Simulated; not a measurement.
# Sn2Lu2Cu2, r2SCAN: a self-consistent calculation at fixed positions

Program: an electronic-structure code (development build), plane waves with its own PAW datasets. The cell is a known structure type with other elements put in, at an estimated volume. It was generated, and needn't be a real material.

## Input

Lengths are in Å, energies in eV and positions fractional. Keys for the starting density, mixing and convergence are left out.

```yaml
crystal:
  lattice:
    - [4.432018, 0.0, 0.0]
    - [-2.216009, 3.838242, 0.0]
    - [0.0, 0.0, 6.915287]
  atoms:
    - { symbol: Sn, position: [0.3333, 0.6667, 0.279] }
    - { symbol: Sn, position: [0.6666, 0.3333, 0.779] }
    - { symbol: Lu, position: [0.0, 0.0, 0.0] }
    - { symbol: Lu, position: [0.0, 0.0, 0.5] }
    - { symbol: Cu, position: [0.3333, 0.6667, 0.685] }
    - { symbol: Cu, position: [0.6666, 0.3333, 0.185] }
kpoints:
  mp_grid: { grid: [5, 5, 3], shift: [0.0, 0.0, 0.5] }
magnetization:
  spin_polarized: false
scf:
  occupations: { method: fermi_dirac }
  lower_state_search: "off"
hamiltonian:
  pseudopotentials: { kind: paw }
  xc: r2scan
basis:
  ecutwfc: 500
```

## Result

- Free energy: -54830.7650 eV per cell, -9138.4608 eV per atom (its zero depends on the PAW datasets)
- Energy extrapolated to zero smearing: -54830.7501 eV per cell
- Valence electrons: 116
- k-points at the start of the run: 24
- Spin: not polarised

Electrons near each atom are the smooth valence density's integral over a sphere (radii in Å: Sn 1.40, Lu 1.40, Cu 1.40). The spheres may overlap, only waves up to 11 Å⁻¹ are summed, and the values aren't ionic charges.

| Atom | Electrons |
|---|---|
| Sn 1 | 12.55 |
| Sn 2 | 12.55 |
| Lu 3 | 22.91 |
| Lu 4 | 22.91 |
| Cu 5 | 18.75 |
| Cu 6 | 18.75 |

Long-wave Fourier components of the smooth valence density, as its integral over the cell times exp(-iG·r), in electrons:

| h k l | d, Å | Re | Im |
|---|---|---|---|
| 0 1 0 | 3.838 | 13.0 | 0.00 |
| 1 0 0 | 3.838 | 12.9 | -0.01 |
| 1 -1 0 | 3.838 | 12.9 | -0.01 |
| 0 0 2 | 3.458 | -1.36 | -16.1 |
| 0 1 1 | 3.356 | -9.04 | -13.4 |
| 0 1 -1 | 3.356 | 9.04 | -13.4 |
| 1 0 1 | 3.356 | 9.03 | 13.4 |
| 1 0 -1 | 3.356 | -9.04 | 13.4 |
| 1 -1 1 | 3.356 | -9.03 | -13.4 |
| 1 -1 -1 | 3.356 | 9.04 | -13.4 |
| 0 1 2 | 2.569 | 46.8 | 7.29 |
| 0 1 -2 | 2.569 | 46.8 | -7.29 |
| 1 0 2 | 2.569 | 46.8 | 7.30 |
| 1 0 -2 | 2.569 | 46.8 | -7.29 |

This state isn't known to be the ground state.
